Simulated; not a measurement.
# Zr4Cu2S8Se, r2SCAN: a self-consistent calculation at fixed positions

Program: an electronic-structure code (development build), plane waves with its own PAW datasets. The cell is a crystal's, with a point defect. It was generated, and needn't be a real material.

## Input

Lengths are in Å, energies in eV and positions fractional. Keys for the starting density, mixing and convergence are left out.

```yaml
crystal:
  lattice:
    - [0.035625, 5.333029, 5.401142]
    - [5.41558, 0.09879, 5.337977]
    - [5.471876, 5.32616, 0.042494]
  atoms:
    - { symbol: Zr, position: [0.564587, 0.635583, 0.676917] }
    - { symbol: Zr, position: [0.08353, 0.624315, 0.630503] }
    - { symbol: Zr, position: [0.617327, 0.619253, 0.119323] }
    - { symbol: Zr, position: [0.605206, 0.182675, 0.61778] }
    - { symbol: Cu, position: [0.999697, 0.966255, 0.057361] }
    - { symbol: Cu, position: [0.22974, 0.305505, 0.23307] }
    - { symbol: S, position: [0.373902, 0.398181, 0.343631] }
    - { symbol: S, position: [0.375083, 0.879886, 0.895468] }
    - { symbol: S, position: [0.413007, 0.33788, 0.879057] }
    - { symbol: S, position: [0.885189, 0.430446, 0.866387] }
    - { symbol: S, position: [0.842353, 0.365877, 0.411478] }
    - { symbol: S, position: [0.850825, 0.904052, 0.885069] }
    - { symbol: S, position: [0.419124, 0.795848, 0.406946] }
    - { symbol: S, position: [0.89296, 0.871839, 0.402594] }
    - { symbol: Se, position: [0.979737, 0.191527, 0.17835] }
kpoints:
  mp_grid: { grid: [3, 3, 3], shift: [0.5, 0.0, 0.5] }
magnetization:
  spin_polarized: false
scf:
  occupations: { method: fermi_dirac }
  lower_state_search: "off"
hamiltonian:
  pseudopotentials: { kind: paw }
  xc: r2scan
basis:
  ecutwfc: 500
```

## Result

- Free energy: -42779.0476 eV per cell, -2851.9365 eV per atom (its zero depends on the PAW datasets)
- Energy extrapolated to zero smearing: -42778.9406 eV per cell
- Valence electrons: 150
- k-points at the start of the run: 14
- Spin: not polarised

Electrons near each atom are the smooth valence density's integral over a sphere (radii in Å: Zr 1.40, Cu 1.40, S 1.32, Se 1.40). The spheres may overlap, only waves up to 11 Å⁻¹ are summed, and the values aren't ionic charges.

| Atom | Electrons |
|---|---|
| Zr 1 | 10.10 |
| Zr 2 | 10.45 |
| Zr 3 | 10.11 |
| Zr 4 | 10.22 |
| Cu 5 | 18.83 |
| Cu 6 | 18.57 |
| S 7 | 5.53 |
| S 8 | 5.52 |
| S 9 | 5.62 |
| S 10 | 5.91 |
| S 11 | 5.70 |
| S 12 | 5.33 |
| S 13 | 5.56 |
| S 14 | 5.77 |
| Se 15 | 15.49 |

Long-wave Fourier components of the smooth valence density, as its integral over the cell times exp(-iG·r), in electrons:

| h k l | d, Å | Re | Im |
|---|---|---|---|
| 1 1 1 | 6.247 | -3.93 | -13.2 |
| 1 0 0 | 6.192 | 16.3 | -1.62 |
| 0 0 1 | 6.179 | 13.0 | -19.7 |
| 0 1 0 | 6.093 | -1.88 | -12.7 |
| 0 1 1 | 5.425 | -8.01 | -8.00 |
| 1 1 0 | 5.348 | 11.5 | -4.23 |
| 1 0 1 | 5.279 | 3.68 | -21.8 |
| 1 1 2 | 3.816 | 18.0 | -6.30 |
| 1 0 -1 | 3.816 | 33.5 | 18.6 |
| 1 2 1 | 3.801 | 20.3 | 5.92 |
| 2 1 1 | 3.795 | 26.3 | -24.0 |
| 1 -1 0 | 3.751 | 33.3 | 14.1 |
| 0 1 -1 | 3.720 | 41.0 | 2.92 |
| 1 2 2 | 3.277 | 7.65 | -15.1 |

This state isn't known to be the ground state.
